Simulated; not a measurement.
# Pd3O5, PBE: a self-consistent calculation at fixed positions

Program: an electronic-structure code (development build), plane waves with its own PAW datasets. The system is an isolated atom, molecule or cluster in a periodic box.

## Input

Lengths are in Å, energies in eV and positions fractional. Keys for the starting density, mixing and convergence are left out.

```yaml
crystal:
  lattice:
    - [11.811031, 0.0, 0.0]
    - [0.0, 13.270364, 0.0]
    - [0.0, 0.0, 14.408036]
  atoms:
    - { symbol: Pd, position: [0.513119759, 0.544358031, 0.529281663] }
    - { symbol: O, position: [0.633545252, 0.632767354, 0.58811804] }
    - { symbol: O, position: [0.420396967, 0.586166677, 0.641170844] }
    - { symbol: O, position: [0.607763061, 0.503148211, 0.418183958] }
    - { symbol: O, position: [0.392913206, 0.45642711, 0.470640013] }
    - { symbol: Pd, position: [0.538965217, 0.673844033, 0.699597596] }
    - { symbol: Pd, position: [0.485940507, 0.41457615, 0.359027225] }
    - { symbol: O, position: [0.366454748, 0.326155967, 0.300402404] }
kpoints:
  mp_grid: { grid: [1, 1, 1], shift: [0.0, 0.0, 0.0] }
magnetization:
  spin_polarized: false
scf:
  occupations: { method: gaussian, width: 0.0589 }
  lower_state_search: "off"
hamiltonian:
  pseudopotentials: { kind: paw }
  xc: pbe
basis:
  ecutwfc: 420
```

## Result

- Free energy: -23737.6513 eV per cell, -2967.2064 eV per atom (its zero depends on the PAW datasets)
- Energy extrapolated to zero smearing: -23737.6218 eV per cell
- Valence electrons: 84
- k-points at the start of the run: 1
- Spin: not polarised

Electrons near each atom are the smooth valence density's integral over a sphere (radii in Å: Pd 1.40, O 0.95). The spheres may overlap, only waves up to 11 Å⁻¹ are summed, and the values aren't ionic charges.

| Atom | Electrons |
|---|---|
| Pd 1 | 17.36 |
| O 2 | 5.40 |
| O 3 | 5.42 |
| O 4 | 5.42 |
| O 5 | 5.40 |
| Pd 6 | 17.05 |
| Pd 7 | 17.12 |
| O 8 | 5.28 |

Long-wave Fourier components of the smooth valence density, as its integral over the cell times exp(-iG·r), in electrons:

| h k l | d, Å | Re | Im |
|---|---|---|---|
| 0 0 1 | 14.408 | -55.7 | 4.19 |
| 0 1 0 | 13.270 | -63.4 | 11.9 |
| 1 0 0 | 11.811 | -73.5 | 1.08 |
| 0 1 1 | 9.761 | 14.3 | -5.11 |
| 0 1 -1 | 9.761 | 77.7 | -7.75 |
| 1 0 1 | 9.134 | 40.2 | -6.70 |
| 1 0 -1 | 9.134 | 57.1 | 2.93 |
| 1 1 0 | 8.823 | 44.2 | -11.9 |
| 1 -1 0 | 8.823 | 67.4 | 10.8 |
| 1 1 1 | 7.524 | -3.39 | 6.32 |
| 1 1 -1 | 7.524 | -65.4 | 7.02 |
| 1 -1 1 | 7.524 | -70.7 | -5.81 |
| 1 -1 -1 | 7.524 | -22.2 | -2.88 |
| 0 0 2 | 7.204 | 4.11 | -0.05 |

This state isn't known to be the ground state.
